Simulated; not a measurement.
# F6LuGe, PBE: a self-consistent calculation at fixed positions

Program: an electronic-structure code (development build), plane waves with its own PAW datasets. The cell is a known structure type with other elements put in, then strained and with its atoms displaced. It was generated, and needn't be a real material.

## Input

Lengths are in Å, energies in eV and positions fractional. Keys for the starting density, mixing and convergence are left out.

```yaml
crystal:
  lattice:
    - [5.461281, 0.216138, -0.131666]
    - [-2.54346, 4.460873, 0.051997]
    - [-0.242135, -3.060197, 4.827176]
  atoms:
    - { symbol: F, position: [0.46979, 0.277894, 0.266997] }
    - { symbol: F, position: [0.013421, 0.472644, 0.250023] }
    - { symbol: F, position: [0.782149, 0.818065, 0.247772] }
    - { symbol: F, position: [0.561553, 0.776708, 0.75411] }
    - { symbol: F, position: [0.995248, 0.565782, 0.745325] }
    - { symbol: F, position: [0.177456, 0.13078, 0.758993] }
    - { symbol: Lu, position: [0.50203, 0.011157, 0.533762] }
    - { symbol: Ge, position: [0.979925, 0.020273, 0.027367] }
kpoints:
  mp_grid: { grid: [4, 5, 4], shift: [0.0, 0.0, 0.0] }
magnetization:
  spin_polarized: false
scf:
  occupations: { method: fermi_dirac }
  lower_state_search: "off"
hamiltonian:
  pseudopotentials: { kind: paw }
  xc: pbe
basis:
  ecutwfc: 420
```

## Result

- Free energy: -23881.9835 eV per cell, -2985.2479 eV per atom (its zero depends on the PAW datasets)
- Energy extrapolated to zero smearing: -23881.9275 eV per cell
- Valence electrons: 81
- k-points at the start of the run: 42
- Spin: not polarised

Electrons near each atom are the smooth valence density's integral over a sphere (radii in Å: F 0.96, Lu 1.40, Ge 1.40). The spheres may overlap, only waves up to 11 Å⁻¹ are summed, and the values aren't ionic charges.

| Atom | Electrons |
|---|---|
| F 1 | 6.62 |
| F 2 | 6.65 |
| F 3 | 6.64 |
| F 4 | 6.69 |
| F 5 | 6.62 |
| F 6 | 6.66 |
| Lu 7 | 22.47 |
| Ge 8 | 12.72 |

Long-wave Fourier components of the smooth valence density, as its integral over the cell times exp(-iG·r), in electrons:

| h k l | d, Å | Re | Im |
|---|---|---|---|
| 0 0 1 | 4.814 | -9.18 | 2.42 |
| 1 0 0 | 4.535 | -4.46 | 2.99 |
| 1 -1 0 | 4.359 | -5.24 | 0.31 |
| 0 1 -1 | 4.350 | -2.42 | -5.98 |
| 1 0 -1 | 4.110 | 22.6 | 5.07 |
| 0 1 0 | 3.849 | 24.6 | -0.22 |
| 1 -1 1 | 3.765 | 25.3 | -1.93 |
| 1 -1 -1 | 2.874 | 28.7 | 9.47 |
| 1 0 1 | 2.836 | 32.1 | -2.64 |
| 0 1 -2 | 2.834 | 27.2 | 5.00 |
| 1 1 -1 | 2.749 | 9.74 | 2.68 |
| 2 -1 0 | 2.722 | 10.1 | 3.60 |
| 1 -2 1 | 2.567 | 14.4 | 0.86 |
| 1 0 -2 | 2.531 | -11.0 | -2.03 |

This state isn't known to be the ground state.
